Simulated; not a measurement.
# Mn3CdN, HSE06: a self-consistent calculation at fixed positions

Program: an electronic-structure code (development build), plane waves with its own PAW datasets. The cell is a known structure type with other elements put in, then strained and with its atoms displaced. It was generated, and needn't be a real material.

## Input

Lengths are in Å, energies in eV and positions fractional. Keys for the starting density, mixing and convergence are left out.

```yaml
crystal:
  lattice:
    - [4.008644, -0.04036, 0.121504]
    - [-0.04036, 4.042332, 0.053745]
    - [0.121504, 0.053745, 3.997171]
  atoms:
    - { symbol: Mn, position: [0.012804, 0.512668, 0.51764], spin: 4.5 }
    - { symbol: Mn, position: [0.484412, 0.997234, 0.49569], spin: -4.5 }
    - { symbol: Mn, position: [0.511898, 0.49621, 0.005984], spin: 4.5 }
    - { symbol: Cd, position: [0.009196, 0.97892, 0.980475], spin: 0.0 }
    - { symbol: "N", position: [0.496961, 0.513007, 0.486954], spin: 0.0 }
kpoints:
  mp_grid: { grid: [5, 5, 5], shift: [0, 0, 0] }
magnetization:
  spin_polarized: true
scf:
  occupations: { method: gaussian, width: 0.0472 }
hamiltonian:
  pseudopotentials: { kind: paw }
  xc: hse06
basis:
  ecutwfc: 420
```

## Result

- Free energy: -20336.4276 eV per cell, -4067.2855 eV per atom (its zero depends on the PAW datasets)
- Energy extrapolated to zero smearing: -20336.4271 eV per cell
- Valence electrons: 70
- k-points at the start of the run: 63
- Spin: collinear
- Total spin moment of the cell: about 3.5 μB

Electrons near each atom are the smooth valence density's integral over a sphere (radii in Å: Mn 1.40, Cd 1.40, N 1.02). The spheres may overlap, only waves up to 11 Å⁻¹ are summed, and the values aren't ionic charges. The spin moments are the program's own, from other spheres that don't overlap.

| Atom | Electrons | Spin moment, μB |
|---|---|---|
| Mn 1 | 14.69 | 3.38 |
| Mn 2 | 14.64 | -3.51 |
| Mn 3 | 14.69 | 3.37 |
| Cd 4 | 19.10 | -0.06 |
| N 5 | 5.15 | -0.04 |

Long-wave Fourier components of the smooth valence density, as its integral over the cell times exp(-iG·r), in electrons:

| h k l | d, Å | Re | Im |
|---|---|---|---|
| 0 1 0 | 4.041 | -0.26 | 3.31 |
| 1 0 0 | 4.002 | -0.14 | -2.24 |
| 0 0 1 | 3.990 | -0.20 | 2.15 |
| 1 0 1 | 2.916 | 6.45 | 5.59 |
| 0 1 1 | 2.879 | 5.68 | 1.09 |
| 1 -1 0 | 2.874 | 6.00 | -3.93 |
| 1 1 0 | 2.814 | 6.28 | 0.69 |
| 0 1 -1 | 2.801 | 6.08 | -0.63 |
| 1 0 -1 | 2.743 | 5.74 | -1.71 |
| 1 1 1 | 2.370 | 34.0 | 0.23 |
| 1 -1 1 | 2.360 | 34.3 | -2.48 |
| 1 -1 -1 | 2.306 | 33.3 | -2.50 |
| 1 1 -1 | 2.235 | 32.9 | 0.08 |
| 0 2 0 | 2.020 | 33.7 | 1.51 |

This state isn't known to be the ground state.
